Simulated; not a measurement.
# Au4Ba2P8, a composed functional: a self-consistent calculation at fixed positions

Program: an electronic-structure code (development build), plane waves with its own PAW datasets. The cell is strained, with displaced atoms. It was generated, and needn't be a real material.

## Input

Lengths are in Å, energies in eV and positions fractional. Keys for the starting density, mixing and convergence are left out.

```yaml
crystal:
  lattice:
    - [-3.327709, 4.58723, -0.068371]
    - [3.273565, -0.208228, 11.413342]
    - [3.318302, 4.580315, -0.097872]
  atoms:
    - { symbol: Au, position: [0.294514, 0.566254, 0.961911] }
    - { symbol: Au, position: [0.957057, 0.925771, 0.288857] }
    - { symbol: Au, position: [0.717579, 0.422916, 0.02286] }
    - { symbol: Au, position: [0.049643, 0.061858, 0.729762] }
    - { symbol: Ba, position: [0.116719, 0.257955, 0.128406] }
    - { symbol: Ba, position: [0.849888, 0.741531, 0.872213] }
    - { symbol: P, position: [0.108716, 0.590101, 0.393149] }
    - { symbol: P, position: [0.498977, 0.590475, 0.491782] }
    - { symbol: P, position: [0.541791, 0.912546, 0.446988] }
    - { symbol: P, position: [0.435882, 0.912568, 0.08689] }
    - { symbol: P, position: [0.874666, 0.397199, 0.605234] }
    - { symbol: P, position: [0.529212, 0.395366, 0.519677] }
    - { symbol: P, position: [0.485222, 0.101911, 0.536399] }
    - { symbol: P, position: [0.597997, 0.096312, 0.855303] }
kpoints:
  mp_grid: { grid: [4, 2, 4], shift: [0.0, 0.0, 0.0] }
magnetization:
  spin_polarized: false
scf:
  occupations: { method: fermi_dirac, width: 0.0112 }
  lower_state_search: "off"
hamiltonian:
  pseudopotentials: { kind: paw }
  xc: { exchange: slater, correlation: lda }
basis:
  ecutwfc: 420
```

## Result

- Free energy: -68831.1398 eV per cell, -4916.5100 eV per atom (its zero depends on the PAW datasets)
- Energy extrapolated to zero smearing: -68831.1393 eV per cell
- Valence electrons: 136
- k-points at the start of the run: 20
- Spin: not polarised

Electrons near each atom are the smooth valence density's integral over a sphere (radii in Å: Au 1.40, Ba 1.40, P 1.39). The spheres may overlap, only waves up to 11 Å⁻¹ are summed, and the values aren't ionic charges.

| Atom | Electrons |
|---|---|
| Au 1 | 17.87 |
| Au 2 | 17.94 |
| Au 3 | 17.87 |
| Au 4 | 17.90 |
| Ba 5 | 7.29 |
| Ba 6 | 7.29 |
| P 7 | 4.42 |
| P 8 | 4.40 |
| P 9 | 4.70 |
| P 10 | 4.50 |
| P 11 | 4.72 |
| P 12 | 4.56 |
| P 13 | 4.79 |
| P 14 | 4.72 |

Long-wave Fourier components of the smooth valence density, as its integral over the cell times exp(-iG·r), in electrons:

| h k l | d, Å | Re | Im |
|---|---|---|---|
| 0 1 0 | 11.422 | -0.32 | -1.04 |
| 0 2 0 | 5.711 | 38.9 | 3.06 |
| 0 0 1 | 5.264 | 20.4 | 2.68 |
| 1 -1 0 | 5.258 | 20.5 | -0.49 |
| 1 0 0 | 5.226 | 16.7 | 2.74 |
| 0 1 1 | 5.199 | -17.4 | -1.26 |
| 1 0 1 | 4.582 | 0.80 | -2.18 |
| 0 1 -1 | 4.450 | -31.3 | -0.65 |
| 1 -2 0 | 4.426 | 33.0 | -4.98 |
| 1 1 0 | 4.368 | 28.4 | 0.14 |
| 0 2 1 | 4.333 | 31.3 | 3.10 |
| 1 -1 1 | 4.306 | -7.82 | 2.97 |
| 1 1 1 | 4.200 | 16.6 | -0.87 |
| 0 3 0 | 3.807 | 4.00 | 0.85 |

This state isn't known to be the ground state.
